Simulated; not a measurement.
# BF4, PBEsol: a self-consistent calculation at fixed positions

Program: an electronic-structure code (development build), plane waves with its own PAW datasets. The cell is a known structure type with other elements put in, at an estimated volume. It was generated, and needn't be a real material.

## Input

Lengths are in Å, energies in eV and positions fractional. Keys for the starting density, mixing and convergence are left out.

```yaml
crystal:
  lattice:
    - [-2.527364, 2.527364, 2.527364]
    - [2.527364, -2.527364, 2.527364]
    - [2.527364, 2.527364, -2.527364]
  atoms:
    - { symbol: B, position: [0.0, 0.0, 0.0] }
    - { symbol: F, position: [0.344, 0.344, 0.344] }
    - { symbol: F, position: [0.656, 0.0, 0.0] }
    - { symbol: F, position: [0.0, 0.0, 0.656] }
    - { symbol: F, position: [0.0, 0.656, 0.0] }
kpoints:
  mp_grid: { grid: [5, 5, 5], shift: [0.0, 0.0, 0.0] }
magnetization:
  spin_polarized: false
scf:
  occupations: { method: fermi_dirac }
  lower_state_search: "off"
hamiltonian:
  pseudopotentials: { kind: paw }
  xc: pbesol
basis:
  ecutwfc: 420
```

## Result

- Free energy: -3353.1757 eV per cell, -670.6351 eV per atom (its zero depends on the PAW datasets)
- Energy extrapolated to zero smearing: -3353.0734 eV per cell
- Valence electrons: 31
- k-points at the start of the run: 10
- Spin: not polarised

Electrons near each atom are the smooth valence density's integral over a sphere (radii in Å: B 1.15, F 0.96). The spheres may overlap, only waves up to 11 Å⁻¹ are summed, and the values aren't ionic charges.

| Atom | Electrons |
|---|---|
| B 1 | 4.38 |
| F 2 | 6.62 |
| F 3 | 6.62 |
| F 4 | 6.62 |
| F 5 | 6.62 |

Long-wave Fourier components of the smooth valence density, as its integral over the cell times exp(-iG·r), in electrons:

| h k l | d, Å | Re | Im |
|---|---|---|---|
| 0 0 1 | 3.574 | 6.48 | 0.00 |
| 0 1 0 | 3.574 | 6.48 | 0.00 |
| 0 1 -1 | 3.574 | 6.48 | 0.00 |
| 1 0 0 | 3.574 | 6.48 | 0.00 |
| 1 0 -1 | 3.574 | 6.48 | 0.00 |
| 1 -1 0 | 3.574 | 6.48 | 0.00 |
| 1 1 -1 | 2.527 | -9.93 | 0.00 |
| 1 -1 1 | 2.527 | -9.93 | 0.00 |
| 1 -1 -1 | 2.527 | -9.93 | 0.00 |
| 0 1 1 | 2.064 | -1.54 | 10.5 |
| 0 1 -2 | 2.064 | -1.54 | 10.5 |
| 1 0 1 | 2.064 | -1.54 | 10.5 |
| 1 0 -2 | 2.064 | -1.54 | 10.5 |
| 1 -2 0 | 2.064 | -1.54 | 10.5 |

This state isn't known to be the ground state.
